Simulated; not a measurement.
# Ga4CaBaO8, PBEsol: a self-consistent calculation at fixed positions

Program: an electronic-structure code (development build), plane waves with its own PAW datasets. The cell is a slab in vacuum. It was generated, and needn't be a real material.

## Input

Lengths are in Å, energies in eV and positions fractional. Keys for the starting density, mixing and convergence are left out.

```yaml
crystal:
  lattice:
    - [5.257709, 0.0, 0.0]
    - [2.895548, 6.04534, 0.0]
    - [0.0, 0.0, 22.88213944]
  atoms:
    - { symbol: Ga, position: [0.391885, 0.04332, 0.53435778] }
    - { symbol: Ga, position: [0.007182, 0.78067, 0.55336637] }
    - { symbol: Ga, position: [0.619305, 0.532645, 0.37642585] }
    - { symbol: Ga, position: [0.182928, 0.424181, 0.44559262] }
    - { symbol: Ca, position: [0.673738, 0.421179, 0.54404946] }
    - { symbol: Ba, position: [0.934177, 0.973762, 0.41056113] }
    - { symbol: O, position: [0.005581, 0.039827, 0.53583695] }
    - { symbol: O, position: [0.656353, 0.779067, 0.55455903] }
    - { symbol: O, position: [0.270707, 0.527185, 0.37146876] }
    - { symbol: O, position: [0.838938, 0.422969, 0.44568957] }
    - { symbol: O, position: [0.211868, 0.591463, 0.50094157] }
    - { symbol: O, position: [0.427816, 0.201979, 0.59100319] }
    - { symbol: O, position: [0.428791, 0.155593, 0.46237064] }
    - { symbol: O, position: [0.176951, 0.684424, 0.62853124] }
kpoints:
  mp_grid: { grid: [4, 3, 1], shift: [0.0, 0.0, 0.0] }
magnetization:
  spin_polarized: false
scf:
  occupations: { method: fermi_dirac }
  lower_state_search: "off"
hamiltonian:
  pseudopotentials: { kind: paw }
  xc: pbesol
efield:
  axis: 3
  dipole_correction: true
basis:
  ecutwfc: 420
```

## Result

- Free energy: -27116.5296 eV per cell, -1936.8950 eV per atom (its zero depends on the PAW datasets)
- Energy extrapolated to zero smearing: -27116.3627 eV per cell
- Valence electrons: 120
- k-points at the start of the run: 7
- Spin: not polarised

Electrons near each atom are the smooth valence density's integral over a sphere (radii in Å: Ga 1.40, Ca 1.40, Ba 1.40, O 0.95). The spheres may overlap, only waves up to 11 Å⁻¹ are summed, and the values aren't ionic charges.

| Atom | Electrons |
|---|---|
| Ga 1 | 13.54 |
| Ga 2 | 13.70 |
| Ga 3 | 12.40 |
| Ga 4 | 13.85 |
| Ca 5 | 8.41 |
| Ba 6 | 7.29 |
| O 7 | 5.69 |
| O 8 | 5.73 |
| O 9 | 5.61 |
| O 10 | 5.70 |
| O 11 | 5.84 |
| O 12 | 5.51 |
| O 13 | 5.77 |
| O 14 | 5.31 |

Long-wave Fourier components of the smooth valence density, as the integral over the cell of the density times exp(-iG·r), in electrons:

| h k l | d, Å | Re | Im |
|---|---|---|---|
| 0 0 1 | 22.882 | -106 | -5.49 |
| 0 0 2 | 11.441 | 70.5 | 5.21 |
| 0 0 3 | 7.627 | -30.1 | 2.44 |
| 0 1 0 | 6.045 | -14.8 | 3.25 |
| 0 1 1 | 5.845 | 4.81 | 13.6 |
| 0 1 -1 | 5.845 | 14.9 | -15.9 |
| 0 0 4 | 5.721 | 0.06 | -14.0 |
| 0 1 2 | 5.345 | 11.1 | -26.6 |
| 0 1 -2 | 5.345 | -7.77 | 19.8 |
| 1 1 0 | 4.897 | -0.01 | 15.5 |
| 1 1 1 | 4.789 | -2.21 | -17.4 |
| 1 1 -1 | 4.789 | 8.06 | -9.82 |
| 1 0 0 | 4.742 | -0.68 | -12.1 |
| 0 1 3 | 4.738 | -24.8 | 30.2 |

This state isn't known to be the ground state.
